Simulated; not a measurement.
# CrAgK2F6, PBE +U: a self-consistent calculation at fixed positions

Program: an electronic-structure code (development build), plane waves with its own PAW datasets. The cell is a known structure type with other elements put in, at an estimated volume. It was generated, and needn't be a real material.

## Input

Lengths are in Å, energies in eV and positions fractional. Keys for the starting density, mixing and convergence are left out.

```yaml
crystal:
  lattice:
    - [0.0, 4.28798682, 4.28798682]
    - [4.28798682, 0.0, 4.28798682]
    - [4.28798682, 4.28798682, 0.0]
  atoms:
    - { symbol: Cr, position: [0.0, 0.0, 0.0], spin: 3.0 }
    - { symbol: Ag, position: [0.5, 0.5, 0.5] }
    - { symbol: K, position: [0.25, 0.25, 0.25] }
    - { symbol: K, position: [0.75, 0.75, 0.75] }
    - { symbol: F, position: [0.771689268, 0.228310732, 0.228310732] }
    - { symbol: F, position: [0.228310732, 0.771689268, 0.771689268] }
    - { symbol: F, position: [0.228310732, 0.771689268, 0.228310732] }
    - { symbol: F, position: [0.771689268, 0.228310732, 0.771689268] }
    - { symbol: F, position: [0.228310732, 0.228310732, 0.771689268] }
    - { symbol: F, position: [0.771689268, 0.771689268, 0.228310732] }
kpoints:
  mp_grid: { grid: [4, 4, 4], shift: [0.0, 0.0, 0.0] }
magnetization:
  spin_polarized: true
scf:
  occupations: { method: gaussian, width: 0.0912 }
hamiltonian:
  pseudopotentials: { kind: paw }
  xc: pbe
  hubbard:
    projectors: all-electron-ortho-atomic
    sites: [{ species: Cr, l: d, u_eff: 5.45 }]
basis:
  ecutwfc: 420
```

## Result

- Free energy: -18898.9815 eV per cell, -1889.8981 eV per atom (its zero depends on the PAW datasets)
- Energy extrapolated to zero smearing: -18898.9815 eV per cell
- Valence electrons: 93
- k-points at the start of the run: 8
- Spin: collinear
- Total spin moment of the cell: about 3.0 μB

Electrons near each atom are the smooth valence density's integral over a sphere (radii in Å: Cr 1.40, Ag 1.40, K 1.40, F 0.96). The spheres may overlap, only waves up to 11 Å⁻¹ are summed, and the values aren't ionic charges. The spin moments are the program's own, from other spheres that don't overlap.

| Atom | Electrons | Spin moment, μB |
|---|---|---|
| Cr 1 | 13.84 | 2.50 |
| Ag 2 | 17.91 | -0.03 |
| K 3 | 7.79 | 0.00 |
| K 4 | 7.79 | 0.00 |
| F 5 | 6.72 | -0.01 |
| F 6 | 6.72 | -0.01 |
| F 7 | 6.72 | -0.01 |
| F 8 | 6.72 | -0.01 |
| F 9 | 6.72 | -0.01 |
| F 10 | 6.72 | -0.01 |

Eigenvalues of the Hubbard occupation matrices (spin up; spin down):

- Cr 1 3d: 0.27 0.27 0.98 0.98 0.98; 0.07 0.07 0.07 0.18 0.18

Long-wave Fourier components of the smooth valence density, as its integral over the cell times exp(-iG·r), in electrons:

| h k l | d, Å | Re | Im |
|---|---|---|---|
| 0 0 1 | 4.951 | 0.72 | 0.00 |
| 0 1 0 | 4.951 | 0.72 | 0.00 |
| 1 0 0 | 4.951 | 0.72 | 0.00 |
| 1 1 1 | 4.951 | 0.72 | 0.00 |
| 0 1 1 | 4.288 | 26.4 | 0.00 |
| 1 0 1 | 4.288 | 26.4 | 0.00 |
| 1 1 0 | 4.288 | 26.4 | 0.00 |
| 0 1 -1 | 3.032 | 21.9 | 0.00 |
| 1 0 -1 | 3.032 | 21.9 | 0.00 |
| 1 1 2 | 3.032 | 21.9 | 0.00 |
| 1 2 1 | 3.032 | 21.9 | 0.00 |
| 1 -1 0 | 3.032 | 21.9 | 0.00 |
| 2 1 1 | 3.032 | 21.9 | 0.00 |
| 0 1 2 | 2.586 | -4.30 | 0.00 |

This state isn't known to be the ground state.
